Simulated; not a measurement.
# Si2Zr4, r2SCAN: a self-consistent calculation at fixed positions

Program: an electronic-structure code (development build), plane waves with its own PAW datasets. The cell is strained, with displaced atoms. It was generated, and needn't be a real material.

## Input

Lengths are in Å, energies in eV and positions fractional. Keys for the starting density, mixing and convergence are left out.

```yaml
crystal:
  lattice:
    - [-0.037531, 0.080757, 5.388259]
    - [2.941556, -3.134264, 2.621675]
    - [3.243363, 3.398541, -2.667652]
  atoms:
    - { symbol: Si, position: [0.231857, 0.001213, 0.999862] }
    - { symbol: Si, position: [0.827548, 0.933567, 0.051786] }
    - { symbol: Zr, position: [0.684258, 0.481851, 0.81728] }
    - { symbol: Zr, position: [0.156003, 0.20646, 0.471388] }
    - { symbol: Zr, position: [0.328306, 0.512511, 0.181775] }
    - { symbol: Zr, position: [0.910208, 0.823011, 0.529204] }
kpoints:
  mp_grid: { grid: [4, 4, 4], shift: [0.0, 0.5, 0.0] }
magnetization:
  spin_polarized: false
scf:
  occupations: { method: fermi_dirac }
  lower_state_search: "off"
hamiltonian:
  pseudopotentials: { kind: paw }
  xc: r2scan
basis:
  ecutwfc: 500
```

## Result

- Free energy: -18060.4125 eV per cell, -3010.0687 eV per atom (its zero depends on the PAW datasets)
- Energy extrapolated to zero smearing: -18060.3572 eV per cell
- Valence electrons: 56
- k-points at the start of the run: 32
- Spin: not polarised

Electrons near each atom are the smooth valence density's integral over a sphere (radii in Å: Si 1.40, Zr 1.40). The spheres may overlap, only waves up to 11 Å⁻¹ are summed, and the values aren't ionic charges.

| Atom | Electrons |
|---|---|
| Si 1 | 3.88 |
| Si 2 | 3.94 |
| Zr 3 | 10.18 |
| Zr 4 | 10.21 |
| Zr 5 | 10.31 |
| Zr 6 | 10.31 |

Long-wave Fourier components of the smooth valence density, as its integral over the cell times exp(-iG·r), in electrons:

| h k l | d, Å | Re | Im |
|---|---|---|---|
| 0 0 1 | 4.704 | -5.25 | -0.79 |
| 0 1 0 | 4.329 | -6.39 | 0.10 |
| 1 0 0 | 4.236 | 5.70 | -2.42 |
| 1 1 -1 | 4.110 | -0.86 | -2.49 |
| 1 0 -1 | 4.090 | 1.79 | 1.44 |
| 1 1 0 | 4.025 | 2.72 | 1.71 |
| 0 1 -1 | 3.297 | -6.54 | 1.09 |
| 0 1 1 | 3.084 | -7.98 | 0.65 |
| 2 1 -1 | 2.693 | 17.3 | -5.56 |
| 1 0 1 | 2.653 | -17.6 | 1.86 |
| 1 1 -2 | 2.607 | -16.6 | 2.17 |
| 1 0 -2 | 2.546 | 13.0 | -1.19 |
| 1 1 1 | 2.543 | 11.7 | -0.84 |
| 1 -1 0 | 2.528 | 12.2 | -1.44 |

This state isn't known to be the ground state.
